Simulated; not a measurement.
# Mn2C2O6Zn, a composed functional: a self-consistent calculation at fixed positions

Program: an electronic-structure code (development build), plane waves with its own PAW datasets. The cell is a crystal's, with a point defect. It was generated, and needn't be a real material.

## Input

Lengths are in Å, energies in eV and positions fractional. Keys for the starting density, mixing and convergence are left out.

```yaml
crystal:
  lattice:
    - [5.02547, 0.106582, -0.175958]
    - [-2.420432, 4.246996, 0.07188]
    - [-0.25375, -2.887161, 5.330536]
  atoms:
    - { symbol: Mn, position: [0.993105, 0.99586, 0.970661] }
    - { symbol: Mn, position: [0.568351, 0.041021, 0.503678] }
    - { symbol: C, position: [0.26724, 0.476308, 0.698518] }
    - { symbol: C, position: [0.79126, 0.553953, 0.275058] }
    - { symbol: O, position: [0.504863, 0.504793, 0.767457] }
    - { symbol: O, position: [0.291067, 0.783548, 0.75145] }
    - { symbol: O, position: [0.949357, 0.205797, 0.76658] }
    - { symbol: O, position: [0.476338, 0.495731, 0.247741] }
    - { symbol: O, position: [0.706762, 0.179079, 0.216851] }
    - { symbol: O, position: [0.019685, 0.755619, 0.245624] }
    - { symbol: Zn, position: [0.008332, 0.884792, 0.60877] }
kpoints:
  mp_grid: { grid: [4, 5, 4], shift: [0.0, 0.0, 0.5] }
magnetization:
  spin_polarized: false
scf:
  occupations: { method: fermi_dirac }
  lower_state_search: "off"
hamiltonian:
  pseudopotentials: { kind: paw }
  xc: { exchange: r2scan, correlation: pbe }
basis:
  ecutwfc: 500
```

## Result

- Free energy: -15031.6284 eV per cell, -1366.5117 eV per atom (its zero depends on the PAW datasets)
- Energy extrapolated to zero smearing: -15031.4971 eV per cell
- Valence electrons: 86
- k-points at the start of the run: 40
- Spin: not polarised

Electrons near each atom are the smooth valence density's integral over a sphere (radii in Å: Mn 1.40, C 1.06, O 0.95, Zn 1.40). The spheres may overlap, only waves up to 11 Å⁻¹ are summed, and the values aren't ionic charges.

| Atom | Electrons |
|---|---|
| Mn 1 | 14.50 |
| Mn 2 | 14.24 |
| C 3 | 5.51 |
| C 4 | 5.43 |
| O 5 | 6.16 |
| O 6 | 5.90 |
| O 7 | 5.87 |
| O 8 | 5.74 |
| O 9 | 5.66 |
| O 10 | 6.12 |
| Zn 11 | 13.16 |

Long-wave Fourier components of the smooth valence density, as its integral over the cell times exp(-iG·r), in electrons:

| h k l | d, Å | Re | Im |
|---|---|---|---|
| 0 0 1 | 5.310 | -7.21 | 9.09 |
| 1 0 0 | 4.182 | 8.22 | 5.45 |
| 1 -1 0 | 4.169 | 7.34 | -2.66 |
| 0 1 -1 | 4.154 | -1.48 | -10.1 |
| 1 0 -1 | 3.970 | 3.06 | -9.45 |
| 0 1 0 | 3.774 | 19.7 | 4.44 |
| 1 -1 1 | 3.665 | 7.53 | 9.92 |
| 1 -1 -1 | 2.994 | 23.0 | -2.73 |
| 0 1 -2 | 2.929 | 24.4 | 0.99 |
| 1 0 1 | 2.865 | 21.7 | 3.80 |
| 1 0 -2 | 2.667 | 4.46 | 7.39 |
| 0 0 2 | 2.655 | -6.67 | -5.22 |
| 0 1 1 | 2.553 | -5.68 | 3.48 |
| 1 1 -1 | 2.534 | 7.19 | -17.4 |

This state isn't known to be the ground state.
